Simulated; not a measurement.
# As2Ag6O8, r2SCAN: a self-consistent calculation at fixed positions

Program: an electronic-structure code (development build), plane waves with its own PAW datasets. The cell is a known structure type with other elements put in, at an estimated volume. It was generated, and needn't be a real material.

## Input

Lengths are in Å, energies in eV and positions fractional. Keys for the starting density, mixing and convergence are left out.

```yaml
crystal:
  lattice:
    - [6.096037, 0.0, 0.0]
    - [0.0, 6.096037, 0.0]
    - [0.0, 0.0, 6.096037]
  atoms:
    - { symbol: As, position: [0.0, 0.0, 0.0] }
    - { symbol: As, position: [0.5, 0.5, 0.5] }
    - { symbol: Ag, position: [0.5, 0.25, 0.0] }
    - { symbol: Ag, position: [0.75, 0.0, 0.5] }
    - { symbol: Ag, position: [0.5, 0.75, 0.0] }
    - { symbol: Ag, position: [0.25, 0.0, 0.5] }
    - { symbol: Ag, position: [0.0, 0.5, 0.25] }
    - { symbol: Ag, position: [0.0, 0.5, 0.75] }
    - { symbol: O, position: [0.345, 0.345, 0.345] }
    - { symbol: O, position: [0.845, 0.155, 0.155] }
    - { symbol: O, position: [0.655, 0.655, 0.345] }
    - { symbol: O, position: [0.155, 0.845, 0.155] }
    - { symbol: O, position: [0.345, 0.655, 0.655] }
    - { symbol: O, position: [0.845, 0.845, 0.845] }
    - { symbol: O, position: [0.655, 0.345, 0.655] }
    - { symbol: O, position: [0.155, 0.155, 0.845] }
kpoints:
  mp_grid: { grid: [3, 3, 3], shift: [0.0, 0.0, 0.0] }
magnetization:
  spin_polarized: false
scf:
  occupations: { method: fermi_dirac }
  lower_state_search: "off"
hamiltonian:
  pseudopotentials: { kind: paw }
  xc: r2scan
total_charge: 1
basis:
  ecutwfc: 500
```

## Result

- Free energy: -59901.9078 eV per cell, -3743.8692 eV per atom (its zero depends on the PAW datasets)
- Energy extrapolated to zero smearing: -59901.8019 eV per cell
- Valence electrons: 191
- k-points at the start of the run: 4
- Spin: not polarised

Electrons near each atom are the smooth valence density's integral over a sphere (radii in Å: As 1.40, Ag 1.40, O 0.95). The spheres may overlap, only waves up to 11 Å⁻¹ are summed, and the values aren't ionic charges.

| Atom | Electrons |
|---|---|
| As 1 | 17.62 |
| As 2 | 17.62 |
| Ag 3 | 17.83 |
| Ag 4 | 17.83 |
| Ag 5 | 17.83 |
| Ag 6 | 17.83 |
| Ag 7 | 17.83 |
| Ag 8 | 17.83 |
| O 9 | 5.82 |
| O 10 | 5.82 |
| O 11 | 5.82 |
| O 12 | 5.82 |
| O 13 | 5.82 |
| O 14 | 5.82 |
| O 15 | 5.82 |
| O 16 | 5.82 |

Long-wave Fourier components of the smooth valence density, as its integral over the cell times exp(-iG·r), in electrons:

| h k l | d, Å | Re | Im |
|---|---|---|---|
| 0 1 1 | 4.311 | 6.10 | 0.00 |
| 0 1 -1 | 4.311 | 6.10 | 0.00 |
| 1 0 1 | 4.311 | 6.10 | 0.00 |
| 1 0 -1 | 4.311 | 6.10 | 0.00 |
| 1 1 0 | 4.311 | 6.10 | 0.00 |
| 1 -1 0 | 4.311 | 6.10 | 0.00 |
| 0 0 2 | 3.048 | 32.2 | 0.00 |
| 0 2 0 | 3.048 | 32.2 | 0.00 |
| 2 0 0 | 3.048 | 32.2 | 0.00 |
| 0 1 2 | 2.726 | 47.1 | 0.00 |
| 0 1 -2 | 2.726 | 47.1 | 0.00 |
| 0 2 1 | 2.726 | -47.1 | 0.00 |
| 0 2 -1 | 2.726 | -47.1 | 0.00 |
| 1 0 2 | 2.726 | -47.1 | 0.00 |

This state isn't known to be the ground state.
